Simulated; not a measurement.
# P2Re2O8, r2SCAN: a self-consistent calculation at fixed positions

Program: an electronic-structure code (development build), plane waves with its own PAW datasets. The cell is a known structure type with other elements put in, at an estimated volume. It was generated, and needn't be a real material.

## Input

Lengths are in Å, energies in eV and positions fractional. Keys for the starting density, mixing and convergence are left out.

```yaml
crystal:
  lattice:
    - [2.50496154, 3.71913678, 0.0]
    - [2.50496154, -3.71913678, 0.0]
    - [0.0, 0.0, -6.56629548]
  atoms:
    - { symbol: P, position: [0.358, 0.642, 0.75] }
    - { symbol: P, position: [0.642, 0.358, 0.25] }
    - { symbol: Re, position: [0.0, 0.0, 0.0] }
    - { symbol: Re, position: [0.0, 0.0, 0.5] }
    - { symbol: O, position: [0.706, 0.766, 0.75] }
    - { symbol: O, position: [0.294, 0.234, 0.25] }
    - { symbol: O, position: [0.766, 0.706, 0.25] }
    - { symbol: O, position: [0.234, 0.294, 0.75] }
    - { symbol: O, position: [0.246, 0.754, 0.93] }
    - { symbol: O, position: [0.754, 0.246, 0.43] }
    - { symbol: O, position: [0.754, 0.246, 0.07] }
    - { symbol: O, position: [0.246, 0.754, 0.57] }
kpoints:
  mp_grid: { grid: [4, 4, 3], shift: [0.0, 0.0, 0.5] }
magnetization:
  spin_polarized: false
scf:
  occupations: { method: fermi_dirac }
  lower_state_search: "off"
hamiltonian:
  pseudopotentials: { kind: paw }
  xc: r2scan
basis:
  ecutwfc: 500
```

## Result

- Free energy: -27823.4881 eV per cell, -2318.6240 eV per atom (its zero depends on the PAW datasets)
- Energy extrapolated to zero smearing: -27823.3405 eV per cell
- Valence electrons: 88
- k-points at the start of the run: 14
- Spin: not polarised

Electrons near each atom are the smooth valence density's integral over a sphere (radii in Å: P 1.39, Re 1.40, O 0.95). The spheres may overlap, only waves up to 11 Å⁻¹ are summed, and the values aren't ionic charges.

| Atom | Electrons |
|---|---|
| P 1 | 11.90 |
| P 2 | 11.90 |
| Re 3 | 14.19 |
| Re 4 | 14.19 |
| O 5 | 6.11 |
| O 6 | 6.11 |
| O 7 | 6.11 |
| O 8 | 6.11 |
| O 9 | 6.16 |
| O 10 | 6.16 |
| O 11 | 6.16 |
| O 12 | 6.16 |

Long-wave Fourier components of the smooth valence density, as its integral over the cell times exp(-iG·r), in electrons:

| h k l | d, Å | Re | Im |
|---|---|---|---|
| 0 1 0 | 4.155 | 16.6 | 0.00 |
| 1 0 0 | 4.155 | 16.6 | 0.00 |
| 1 -1 0 | 3.719 | 17.2 | 0.00 |
| 0 1 1 | 3.511 | -11.8 | 0.00 |
| 0 1 -1 | 3.511 | 11.8 | 0.00 |
| 1 0 1 | 3.511 | 11.8 | 0.00 |
| 1 0 -1 | 3.511 | -11.8 | 0.00 |
| 0 0 2 | 3.283 | 7.43 | 0.00 |
| 1 -1 1 | 3.236 | -9.99 | 0.00 |
| 1 -1 -1 | 3.236 | 9.99 | 0.00 |
| 0 1 2 | 2.576 | 16.8 | 0.00 |
| 0 1 -2 | 2.576 | 16.8 | 0.00 |
| 1 0 2 | 2.576 | 16.8 | 0.00 |
| 1 0 -2 | 2.576 | 16.8 | 0.00 |

This state isn't known to be the ground state.
